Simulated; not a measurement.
# Ho2Eu2P2Se8, r2SCAN: a self-consistent calculation at fixed positions

Program: an electronic-structure code (development build), plane waves with its own PAW datasets. The cell is a known structure type with other elements put in, at an estimated volume. It was generated, and needn't be a real material.

## Input

Lengths are in Å, energies in eV and positions fractional. Keys for the starting density, mixing and convergence are left out.

```yaml
crystal:
  lattice:
    - [-10.797512, 0.0, 0.0]
    - [0.0, -5.325029, 3.319464]
    - [0.0, 5.325029, 3.319464]
  atoms:
    - { symbol: Ho, position: [0.5, 0.608, 0.608] }
    - { symbol: Ho, position: [0.0, 0.608, 0.608] }
    - { symbol: Eu, position: [0.5, 0.1139, 0.1139] }
    - { symbol: Eu, position: [0.0, 0.1139, 0.1139] }
    - { symbol: P, position: [0.25, 0.4124, 0.8548] }
    - { symbol: P, position: [0.75, 0.8548, 0.4124] }
    - { symbol: Se, position: [0.75, 0.9205, 0.7949] }
    - { symbol: Se, position: [0.25, 0.7949, 0.9205] }
    - { symbol: Se, position: [0.25, 0.4136, 0.2176] }
    - { symbol: Se, position: [0.75, 0.2176, 0.4136] }
    - { symbol: Se, position: [0.5797, 0.6631, 0.2139] }
    - { symbol: Se, position: [0.4203, 0.2139, 0.6631] }
    - { symbol: Se, position: [0.9203, 0.6631, 0.2139] }
    - { symbol: Se, position: [0.0797, 0.2139, 0.6631] }
kpoints:
  mp_grid: { grid: [2, 3, 3], shift: [0.5, 0.0, 0.0] }
magnetization:
  spin_polarized: false
scf:
  occupations: { method: fermi_dirac }
  lower_state_search: standard
hamiltonian:
  pseudopotentials: { kind: paw }
  xc: r2scan
basis:
  ecutwfc: 500
```

## Result

- Free energy: -85558.1506 eV per cell, -6111.2965 eV per atom (its zero depends on the PAW datasets)
- Energy extrapolated to zero smearing: -85557.5583 eV per cell
- Valence electrons: 214
- k-points at the start of the run: 9 (the crystal's symmetry wasn't imposed)
- Spin: not polarised

Electrons near each atom are the smooth valence density's integral over a sphere (radii in Å: Ho 1.40, Eu 1.40, P 1.39, Se 1.40). The spheres may overlap, only waves up to 11 Å⁻¹ are summed, and the values aren't ionic charges.

| Atom | Electrons |
|---|---|
| Ho 1 | 18.96 |
| Ho 2 | 18.96 |
| Eu 3 | 14.74 |
| Eu 4 | 14.74 |
| P 5 | 4.88 |
| P 6 | 4.88 |
| Se 7 | 15.11 |
| Se 8 | 15.11 |
| Se 9 | 15.10 |
| Se 10 | 15.10 |
| Se 11 | 15.18 |
| Se 12 | 15.18 |
| Se 13 | 15.18 |
| Se 14 | 15.18 |

Long-wave Fourier components of the smooth valence density, as its integral over the cell times exp(-iG·r), in electrons:

| h k l | d, Å | Re | Im |
|---|---|---|---|
| 0 0 1 | 5.634 | -9.15 | 1.01 |
| 0 1 0 | 5.634 | -9.15 | 1.01 |
| 2 0 0 | 5.399 | 29.9 | 0.00 |
| 0 1 -1 | 5.325 | 31.9 | 0.00 |
| 1 0 1 | 4.995 | 15.4 | -17.7 |
| 1 0 -1 | 4.995 | -15.4 | -17.7 |
| 1 1 0 | 4.995 | -15.4 | 17.7 |
| 1 -1 0 | 4.995 | 15.4 | 17.7 |
| 1 1 -1 | 4.776 | 4.07 | 0.01 |
| 1 -1 1 | 4.776 | -4.07 | -0.01 |
| 2 0 1 | 3.898 | -16.6 | 2.81 |
| 2 0 -1 | 3.898 | -16.6 | -2.82 |
| 2 1 0 | 3.898 | -16.6 | 2.81 |
| 2 -1 0 | 3.898 | -16.6 | -2.82 |

This state isn't known to be the ground state.
